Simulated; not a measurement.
# BiHgF3, r2SCAN: a self-consistent calculation at fixed positions

Program: an electronic-structure code (development build), plane waves with its own PAW datasets. The cell is a known structure type with other elements put in, at an estimated volume. It was generated, and needn't be a real material.

## Input

Lengths are in Å, energies in eV and positions fractional. Keys for the starting density, mixing and convergence are left out.

```yaml
crystal:
  lattice:
    - [4.262549, 0.0, 0.0]
    - [0.0, 4.262549, 0.0]
    - [0.0, 0.0, 4.262549]
  atoms:
    - { symbol: Bi, position: [0.0, 0.0, 0.0] }
    - { symbol: Hg, position: [0.5, 0.5, 0.5] }
    - { symbol: F, position: [0.0, 0.5, 0.5] }
    - { symbol: F, position: [0.5, 0.0, 0.5] }
    - { symbol: F, position: [0.5, 0.5, 0.0] }
kpoints:
  mp_grid: { grid: [4, 4, 4], shift: [0.0, 0.0, 0.0] }
magnetization:
  spin_polarized: false
scf:
  occupations: { method: fermi_dirac }
  lower_state_search: "off"
hamiltonian:
  pseudopotentials: { kind: paw }
  xc: r2scan
basis:
  ecutwfc: 500
```

## Result

- Free energy: -28664.0341 eV per cell, -5732.8068 eV per atom (its zero depends on the PAW datasets)
- Energy extrapolated to zero smearing: -28664.0026 eV per cell
- Valence electrons: 56
- k-points at the start of the run: 10
- Spin: not polarised

Electrons near each atom are the smooth valence density's integral over a sphere (radii in Å: Bi 1.40, Hg 1.40, F 0.96). The spheres may overlap, only waves up to 11 Å⁻¹ are summed, and the values aren't ionic charges.

| Atom | Electrons |
|---|---|
| Bi 1 | 12.49 |
| Hg 2 | 18.84 |
| F 3 | 6.75 |
| F 4 | 6.75 |
| F 5 | 6.75 |

Long-wave Fourier components of the smooth valence density, as its integral over the cell times exp(-iG·r), in electrons:

| h k l | d, Å | Re | Im |
|---|---|---|---|
| 0 0 1 | 4.263 | -11.4 | 0.00 |
| 0 1 0 | 4.263 | -11.4 | 0.00 |
| 1 0 0 | 4.263 | -11.4 | 0.00 |
| 0 1 1 | 3.014 | 14.9 | 0.00 |
| 0 1 -1 | 3.014 | 14.9 | 0.00 |
| 1 0 1 | 3.014 | 14.9 | 0.00 |
| 1 0 -1 | 3.014 | 14.9 | 0.00 |
| 1 1 0 | 3.014 | 14.9 | 0.00 |
| 1 -1 0 | 3.014 | 14.9 | 0.00 |
| 1 1 1 | 2.461 | 10.3 | 0.00 |
| 1 1 -1 | 2.461 | 10.3 | 0.00 |
| 1 -1 1 | 2.461 | 10.3 | 0.00 |
| 1 -1 -1 | 2.461 | 10.3 | 0.00 |
| 0 0 2 | 2.131 | 26.5 | 0.00 |

This state isn't known to be the ground state.
